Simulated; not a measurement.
# Sn4C2Nb10, r2SCAN: a self-consistent calculation at fixed positions

Program: an electronic-structure code (development build), plane waves with its own PAW datasets. The cell is a known structure type with other elements put in, then strained and with its atoms displaced. It was generated, and needn't be a real material.

## Input

Lengths are in Å, energies in eV and positions fractional. Keys for the starting density, mixing and convergence are left out.

```yaml
crystal:
  lattice:
    - [0.007741, 0.045983, 5.275754]
    - [5.326377, -5.30078, 2.598778]
    - [5.359923, 5.342067, -2.582948]
  atoms:
    - { symbol: Sn, position: [0.663439, 0.500863, 0.836354] }
    - { symbol: Sn, position: [0.163271, 0.161988, 0.501848] }
    - { symbol: Sn, position: [0.346674, 0.490358, 0.158933] }
    - { symbol: Sn, position: [0.831969, 0.836513, 0.507787] }
    - { symbol: C, position: [0.252158, 0.001929, 0.002654] }
    - { symbol: C, position: [0.764425, 0.008597, 0.988536] }
    - { symbol: Nb, position: [0.776653, 0.49982, 0.493873] }
    - { symbol: Nb, position: [0.253644, 0.505666, 0.511589] }
    - { symbol: Nb, position: [0.214241, 0.857757, 0.284466] }
    - { symbol: Nb, position: [0.072874, 0.704996, 0.841776] }
    - { symbol: Nb, position: [0.774597, 0.153912, 0.712268] }
    - { symbol: Nb, position: [0.91489, 0.298535, 0.133183] }
    - { symbol: Nb, position: [0.281322, 0.286143, 0.847264] }
    - { symbol: Nb, position: [0.420091, 0.858957, 0.706886] }
    - { symbol: Nb, position: [0.717249, 0.716493, 0.14946] }
    - { symbol: Nb, position: [0.581643, 0.14115, 0.298373] }
kpoints:
  mp_grid: { grid: [4, 3, 3], shift: [0.5, 0.5, 0.0] }
magnetization:
  spin_polarized: false
scf:
  occupations: { method: gaussian, width: 0.0116 }
  lower_state_search: "off"
hamiltonian:
  pseudopotentials: { kind: paw }
  xc: r2scan
basis:
  ecutwfc: 500
```

## Result

- Free energy: -70290.1590 eV per cell, -4393.1349 eV per atom (its zero depends on the PAW datasets)
- Energy extrapolated to zero smearing: -70290.1583 eV per cell
- Valence electrons: 194
- k-points at the start of the run: 18
- Spin: not polarised

Electrons near each atom are the smooth valence density's integral over a sphere (radii in Å: Sn 1.40, C 1.06, Nb 1.40). The spheres may overlap, only waves up to 11 Å⁻¹ are summed, and the values aren't ionic charges.

| Atom | Electrons |
|---|---|
| Sn 1 | 12.64 |
| Sn 2 | 12.62 |
| Sn 3 | 12.56 |
| Sn 4 | 12.66 |
| C 5 | 3.22 |
| C 6 | 3.23 |
| Nb 7 | 11.45 |
| Nb 8 | 11.44 |
| Nb 9 | 11.11 |
| Nb 10 | 11.17 |
| Nb 11 | 11.18 |
| Nb 12 | 11.14 |
| Nb 13 | 11.17 |
| Nb 14 | 11.15 |
| Nb 15 | 11.11 |
| Nb 16 | 11.12 |

Long-wave Fourier components of the smooth valence density, as its integral over the cell times exp(-iG·r), in electrons:

| h k l | d, Å | Re | Im |
|---|---|---|---|
| 0 0 1 | 7.586 | -12.1 | 2.88 |
| 0 1 0 | 7.528 | -11.3 | -0.87 |
| 0 1 -1 | 5.344 | -10.0 | -0.61 |
| 0 1 1 | 5.343 | -8.96 | -2.31 |
| 1 0 0 | 4.763 | 0.70 | 1.27 |
| 1 1 0 | 4.736 | 0.52 | 0.01 |
| 1 0 -1 | 4.725 | -4.60 | -0.39 |
| 1 1 -1 | 4.698 | 4.10 | -0.65 |
| 0 0 2 | 3.793 | -5.78 | -2.36 |
| 0 2 0 | 3.764 | -4.44 | 0.96 |
| 1 0 1 | 3.578 | -7.81 | 1.41 |
| 1 1 1 | 3.566 | 8.88 | -1.56 |
| 1 -1 0 | 3.561 | 6.88 | -1.42 |
| 1 -1 -1 | 3.545 | -5.74 | 1.11 |

This state isn't known to be the ground state.
